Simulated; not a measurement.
# Ge4Zr2, r2SCAN: a self-consistent calculation at fixed positions

Program: an electronic-structure code (development build), plane waves with its own PAW datasets. The cell is strained, with displaced atoms. It was generated, and needn't be a real material.

## Input

Lengths are in Å, energies in eV and positions fractional. Keys for the starting density, mixing and convergence are left out.

```yaml
crystal:
  lattice:
    - [3.878841, -0.002101, 0.0474]
    - [1.943572, -7.68272, 0.097408]
    - [-0.047041, 0.03702, -3.942426]
  atoms:
    - { symbol: Ge, position: [0.716776, 0.499839, 0.678116] }
    - { symbol: Ge, position: [0.263474, 0.506211, 0.30932] }
    - { symbol: Zr, position: [0.150282, 0.764884, 0.738507] }
    - { symbol: Zr, position: [0.937899, 0.217421, 0.17104] }
    - { symbol: Ge, position: [0.467803, 0.104199, 0.755475] }
    - { symbol: Ge, position: [0.649795, 0.880708, 0.284042] }
kpoints:
  mp_grid: { grid: [5, 3, 5], shift: [0.0, 0.0, 0.5] }
magnetization:
  spin_polarized: false
scf:
  occupations: { method: gaussian, width: 0.0598 }
  lower_state_search: "off"
hamiltonian:
  pseudopotentials: { kind: paw }
  xc: r2scan
basis:
  ecutwfc: 500
```

## Result

- Free energy: -25603.7050 eV per cell, -4267.2842 eV per atom (its zero depends on the PAW datasets)
- Energy extrapolated to zero smearing: -25603.7037 eV per cell
- Valence electrons: 80
- k-points at the start of the run: 38
- Spin: not polarised

Electrons near each atom are the smooth valence density's integral over a sphere (radii in Å: Ge 1.40, Zr 1.40). The spheres may overlap, only waves up to 11 Å⁻¹ are summed, and the values aren't ionic charges.

| Atom | Electrons |
|---|---|
| Ge 1 | 13.25 |
| Ge 2 | 13.26 |
| Zr 3 | 10.09 |
| Zr 4 | 9.96 |
| Ge 5 | 13.12 |
| Ge 6 | 13.08 |

Long-wave Fourier components of the smooth valence density, as the integral over the cell of the density times exp(-iG·r), in electrons:

| h k l | d, Å | Re | Im |
|---|---|---|---|
| 0 1 0 | 7.681 | -3.11 | 1.62 |
| 0 0 1 | 3.941 | -7.73 | 0.85 |
| 0 2 0 | 3.840 | 11.1 | -2.10 |
| 1 1 0 | 3.761 | -6.30 | 4.62 |
| 1 0 0 | 3.759 | -9.02 | 3.20 |
| 0 1 -1 | 3.534 | 6.76 | -6.27 |
| 0 1 1 | 3.480 | 8.75 | -5.10 |
| 1 2 0 | 3.092 | -23.3 | 4.71 |
| 1 -1 0 | 3.090 | -8.45 | 4.50 |
| 0 2 -1 | 2.777 | -23.9 | -3.67 |
| 1 1 -1 | 2.760 | -6.42 | -5.16 |
| 1 0 -1 | 2.746 | 5.58 | 4.93 |
| 0 2 1 | 2.725 | 5.17 | -2.52 |
| 1 0 1 | 2.695 | 2.30 | -6.76 |

This state isn't known to be the ground state.
